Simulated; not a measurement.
# Ge2Hf2O8, a composed functional: a self-consistent calculation at fixed positions

Program: an electronic-structure code (development build), plane waves with its own PAW datasets. The cell is disordered. It was generated, and needn't be a real material.

## Input

Lengths are in Å, energies in eV and positions fractional. Keys for the starting density, mixing and convergence are left out.

```yaml
crystal:
  lattice:
    - [5.52335, 0.032007, -0.108883]
    - [0.138066, 4.969633, 0.285852]
    - [0.570397, 0.75775, 4.713728]
  atoms:
    - { symbol: Ge, position: [0.311377, 0.786203, 0.037919] }
    - { symbol: Ge, position: [0.171809, 0.034478, 0.394681] }
    - { symbol: Hf, position: [0.967413, 0.521353, 0.46175] }
    - { symbol: Hf, position: [0.839745, 0.903748, 0.885845] }
    - { symbol: O, position: [0.605565, 0.255476, 0.593205] }
    - { symbol: O, position: [0.480091, 0.152595, 0.016875] }
    - { symbol: O, position: [0.549242, 0.464777, 0.063637] }
    - { symbol: O, position: [0.225918, 0.358488, 0.949726] }
    - { symbol: O, position: [0.521732, 0.566054, 0.386606] }
    - { symbol: O, position: [0.324253, 0.143758, 0.725412] }
    - { symbol: O, position: [0.317756, 0.686966, 0.644802] }
    - { symbol: O, position: [0.670885, 0.03631, 0.325672] }
kpoints:
  mp_grid: { grid: [4, 4, 4], shift: [0.0, 0.5, 0.5] }
magnetization:
  spin_polarized: false
scf:
  occupations: { method: fermi_dirac }
  lower_state_search: "off"
hamiltonian:
  pseudopotentials: { kind: paw }
  xc: { exchange: r2scan, correlation: pbe }
basis:
  ecutwfc: 500
```

## Result

- Free energy: -44582.2940 eV per cell, -3715.1912 eV per atom (its zero depends on the PAW datasets)
- Energy extrapolated to zero smearing: -44582.1993 eV per cell
- Valence electrons: 128
- k-points at the start of the run: 32
- Spin: not polarised

Electrons near each atom are the smooth valence density's integral over a sphere (radii in Å: Ge 1.40, Hf 1.40, O 0.95). The spheres may overlap, only waves up to 11 Å⁻¹ are summed, and the values aren't ionic charges.

| Atom | Electrons |
|---|---|
| Ge 1 | 13.58 |
| Ge 2 | 13.28 |
| Hf 3 | 23.83 |
| Hf 4 | 23.78 |
| O 5 | 5.56 |
| O 6 | 5.65 |
| O 7 | 5.57 |
| O 8 | 5.53 |
| O 9 | 5.50 |
| O 10 | 5.69 |
| O 11 | 5.66 |
| O 12 | 5.46 |

Long-wave Fourier components of the smooth valence density, as the integral over the cell of the density times exp(-iG·r), in electrons:

| h k l | d, Å | Re | Im |
|---|---|---|---|
| 1 0 0 | 5.496 | 8.60 | -3.76 |
| 0 1 0 | 4.861 | 6.44 | 11.1 |
| 0 0 1 | 4.672 | -2.45 | 2.13 |
| 0 1 1 | 3.801 | 20.4 | 19.0 |
| 1 0 1 | 3.740 | -23.1 | 3.00 |
| 1 1 0 | 3.661 | -5.00 | 12.1 |
| 1 -1 0 | 3.622 | -1.58 | -7.98 |
| 1 0 -1 | 3.403 | -11.4 | -1.00 |
| 1 1 1 | 3.261 | -5.21 | 16.3 |
| 0 1 -1 | 3.057 | 21.7 | 1.45 |
| 1 -1 -1 | 3.007 | 24.9 | 3.90 |
| 2 0 0 | 2.748 | -2.72 | 15.0 |
| 1 -1 1 | 2.737 | 13.4 | 23.1 |
| 1 1 -1 | 2.610 | 27.7 | 19.2 |

This state isn't known to be the ground state.
